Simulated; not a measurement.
# Pd2Al3, revPBE: a self-consistent calculation at fixed positions

Program: an electronic-structure code (development build), plane waves with its own PAW datasets. The cell is a crystal's, with a point defect. It was generated, and needn't be a real material.

## Input

Lengths are in Å, energies in eV and positions fractional. Keys for the starting density, mixing and convergence are left out.

```yaml
crystal:
  lattice:
    - [2.749589, 4.760719, 9.0e-06]
    - [-2.747591, 4.759566, -0.001351]
    - [0.001055, -0.000601, 4.264487]
  atoms:
    - { symbol: Pd, position: [0.32474, 0.350238, 0.00123] }
    - { symbol: Pd, position: [0.672573, 0.677853, 0.011465] }
    - { symbol: Al, position: [0.483474, 0.509772, 0.502512] }
    - { symbol: Al, position: [0.480822, 0.040823, 0.485774] }
    - { symbol: Al, position: [0.002136, 0.496512, 0.526015] }
kpoints:
  mp_grid: { grid: [4, 4, 4], shift: [0.0, 0.0, 0.5] }
magnetization:
  spin_polarized: false
scf:
  occupations: { method: fermi_dirac }
  lower_state_search: "off"
hamiltonian:
  pseudopotentials: { kind: paw }
  xc: revpbe
basis:
  ecutwfc: 420
```

## Result

- Free energy: -15576.6013 eV per cell, -3115.3203 eV per atom (its zero depends on the PAW datasets)
- Energy extrapolated to zero smearing: -15576.5456 eV per cell
- Valence electrons: 45
- k-points at the start of the run: 32
- Spin: not polarised

Electrons near each atom are the smooth valence density's integral over a sphere (radii in Å: Pd 1.40, Al 1.40). The spheres may overlap, only waves up to 11 Å⁻¹ are summed, and the values aren't ionic charges.

| Atom | Electrons |
|---|---|
| Pd 1 | 17.33 |
| Pd 2 | 17.22 |
| Al 3 | 2.10 |
| Al 4 | 2.13 |
| Al 5 | 2.15 |

Long-wave Fourier components of the smooth valence density, as its integral over the cell times exp(-iG·r), in electrons:

| h k l | d, Å | Re | Im |
|---|---|---|---|
| 1 0 0 | 4.761 | -15.3 | -0.50 |
| 1 1 0 | 4.760 | -17.1 | 1.54 |
| 0 1 0 | 4.760 | -17.0 | 0.99 |
| 0 0 1 | 4.264 | 25.0 | -1.04 |
| 1 0 1 | 3.177 | -9.77 | 0.66 |
| 0 1 -1 | 3.177 | -12.4 | 0.98 |
| 1 1 -1 | 3.177 | -11.4 | 0.38 |
| 1 0 -1 | 3.176 | -11.2 | -0.54 |
| 1 1 1 | 3.176 | -12.6 | 1.42 |
| 0 1 1 | 3.175 | -11.0 | 1.52 |
| 2 1 0 | 2.749 | 21.3 | -1.57 |
| 1 -1 0 | 2.749 | 21.3 | 2.01 |
| 1 2 0 | 2.748 | 21.2 | -3.49 |
| 2 0 0 | 2.381 | -10.5 | -0.15 |

This state isn't known to be the ground state.
